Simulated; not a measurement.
# Sr2Se2O6, PBE: a self-consistent calculation at fixed positions

Program: an electronic-structure code (development build), plane waves with its own PAW datasets. The cell matches entry 2213989 of the Crystallography Open Database, at 1.047 times its volume per atom.

## Input

Lengths are in Å, energies in eV and positions fractional. Keys for the starting density, mixing and convergence are left out.

```yaml
crystal:
  lattice:
    - [6.672388, 0.0, 0.0]
    - [0.0, 5.560052, 0.0]
    - [-1.354382, 0.0, 4.316812]
  atoms:
    - { symbol: Sr, position: [0.7016, 0.25, 0.3473], spin: 0.1 }
    - { symbol: Sr, position: [0.2984, 0.75, 0.6527], spin: 0.1 }
    - { symbol: Se, position: [0.1566, 0.25, 0.0639], spin: 0.1 }
    - { symbol: Se, position: [0.8434, 0.75, 0.9361], spin: 0.1 }
    - { symbol: O, position: [0.1081, 0.25, 0.6735], spin: 0.1 }
    - { symbol: O, position: [0.8919, 0.75, 0.3265], spin: 0.1 }
    - { symbol: O, position: [0.3287, 0.4855, 0.1743], spin: 0.1 }
    - { symbol: O, position: [0.6713, 0.9855, 0.8257], spin: 0.1 }
    - { symbol: O, position: [0.6713, 0.5145, 0.8257], spin: 0.1 }
    - { symbol: O, position: [0.3287, 0.0145, 0.1743], spin: 0.1 }
kpoints:
  mp_grid: { grid: [3, 3, 4], shift: [0.0, 0.5, 0.5] }
magnetization:
  spin_polarized: true
scf:
  occupations: { method: fermi_dirac, width: 0.0972 }
hamiltonian:
  pseudopotentials: { kind: paw }
  xc: pbe
basis:
  ecutwfc: 420
total_charge: 1.0
```

## Result

- Free energy: -21441.2716 eV per cell, -2144.1272 eV per atom (its zero depends on the PAW datasets)
- Energy extrapolated to zero smearing: -21441.1882 eV per cell
- Valence electrons: 87
- k-points at the start of the run: 12
- Spin: collinear, with every site's spin moment under 0.01 μB

Electrons near each atom are the smooth valence density's integral over a sphere (radii in Å: Sr 1.40, Se 1.40, O 0.95). The spheres may overlap, only waves up to 11 Å⁻¹ are summed, and the values aren't ionic charges.

| Atom | Electrons |
|---|---|
| Sr 1 | 7.94 |
| Sr 2 | 7.94 |
| Se 3 | 16.66 |
| Se 4 | 16.66 |
| O 5 | 5.69 |
| O 6 | 5.69 |
| O 7 | 5.69 |
| O 8 | 5.69 |
| O 9 | 5.69 |
| O 10 | 5.69 |

Long-wave Fourier components of the smooth valence density, as its integral over the cell times exp(-iG·r), in electrons:

| h k l | d, Å | Re | Im |
|---|---|---|---|
| 1 0 0 | 6.366 | 8.98 | 0.00 |
| 0 0 1 | 4.317 | 20.6 | 0.00 |
| 1 0 -1 | 4.205 | 15.5 | 0.00 |
| 1 1 0 | 4.188 | -16.9 | 0.00 |
| 1 -1 0 | 4.188 | 16.9 | 0.00 |
| 0 1 1 | 3.410 | -10.7 | 0.00 |
| 0 1 -1 | 3.410 | 10.7 | 0.00 |
| 1 1 -1 | 3.354 | -25.9 | 0.00 |
| 1 -1 -1 | 3.354 | 25.9 | 0.00 |
| 2 0 0 | 3.183 | -24.8 | 0.00 |
| 1 0 1 | 3.160 | -3.28 | 0.00 |
| 2 0 -1 | 3.032 | -17.6 | 0.00 |
| 0 2 0 | 2.780 | -20.5 | 0.00 |
| 2 1 0 | 2.763 | -30.3 | 0.00 |

This state isn't known to be the ground state.
